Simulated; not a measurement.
# Mg4Tl4, PBE: a self-consistent calculation at fixed positions

Program: an electronic-structure code (development build), plane waves with its own PAW datasets. The cell is strained, with displaced atoms. It was generated, and needn't be a real material.

## Input

Lengths are in Å, energies in eV and positions fractional. Keys for the starting density, mixing and convergence are left out.

```yaml
crystal:
  lattice:
    - [7.286176, 3.708865, -0.003307]
    - [0.059385, 7.298961, -0.01651]
    - [0.002474, -0.008255, 3.615609]
  atoms:
    - { symbol: Mg, position: [0.992736, 0.007336, 0.019785] }
    - { symbol: Mg, position: [0.005651, 0.492898, 0.997046] }
    - { symbol: Mg, position: [0.509199, 0.241774, 0.002374] }
    - { symbol: Mg, position: [0.492118, 0.73096, 0.00354] }
    - { symbol: Tl, position: [0.240128, 0.129564, 0.492878] }
    - { symbol: Tl, position: [0.253791, 0.62079, 0.515069] }
    - { symbol: Tl, position: [0.740641, 0.384254, 0.529636] }
    - { symbol: Tl, position: [0.741428, 0.878049, 0.484572] }
kpoints:
  mp_grid: { grid: [3, 3, 5], shift: [0.5, 0.5, 0.0] }
magnetization:
  spin_polarized: false
scf:
  occupations: { method: fermi_dirac }
  lower_state_search: "off"
hamiltonian:
  pseudopotentials: { kind: paw }
  xc: pbe
basis:
  ecutwfc: 420
```

## Result

- Free energy: -53471.9433 eV per cell, -6683.9929 eV per atom (its zero depends on the PAW datasets)
- Energy extrapolated to zero smearing: -53471.8769 eV per cell
- Valence electrons: 92
- k-points at the start of the run: 23
- Spin: not polarised

Electrons near each atom are the smooth valence density's integral over a sphere (radii in Å: Mg 1.40, Tl 1.40). The spheres may overlap, only waves up to 11 Å⁻¹ are summed, and the values aren't ionic charges.

| Atom | Electrons |
|---|---|
| Mg 1 | 8.80 |
| Mg 2 | 8.80 |
| Mg 3 | 8.82 |
| Mg 4 | 8.83 |
| Tl 5 | 11.37 |
| Tl 6 | 11.38 |
| Tl 7 | 11.39 |
| Tl 8 | 11.36 |

Long-wave Fourier components of the smooth valence density, as its integral over the cell times exp(-iG·r), in electrons:

| h k l | d, Å | Re | Im |
|---|---|---|---|
| 1 0 0 | 7.256 | -0.85 | 0.16 |
| 1 1 0 | 6.563 | 1.57 | -0.47 |
| 0 1 0 | 6.478 | -1.35 | -0.99 |
| 2 1 0 | 4.063 | -2.77 | -0.54 |
| 1 -1 0 | 4.002 | 0.85 | 2.05 |
| 1 2 0 | 3.649 | -3.05 | 2.67 |
| 2 0 0 | 3.628 | -2.59 | -2.48 |
| 0 0 1 | 3.616 | -2.42 | 0.06 |
| 2 2 0 | 3.282 | 0.40 | -2.23 |
| 0 2 0 | 3.239 | 1.31 | -2.55 |
| 1 0 1 | 3.238 | 0.25 | -0.32 |
| 1 0 -1 | 3.234 | 0.74 | 0.85 |
| 1 1 -1 | 3.171 | 0.65 | -0.81 |
| 0 1 -1 | 3.163 | -0.85 | 2.60 |

This state isn't known to be the ground state.
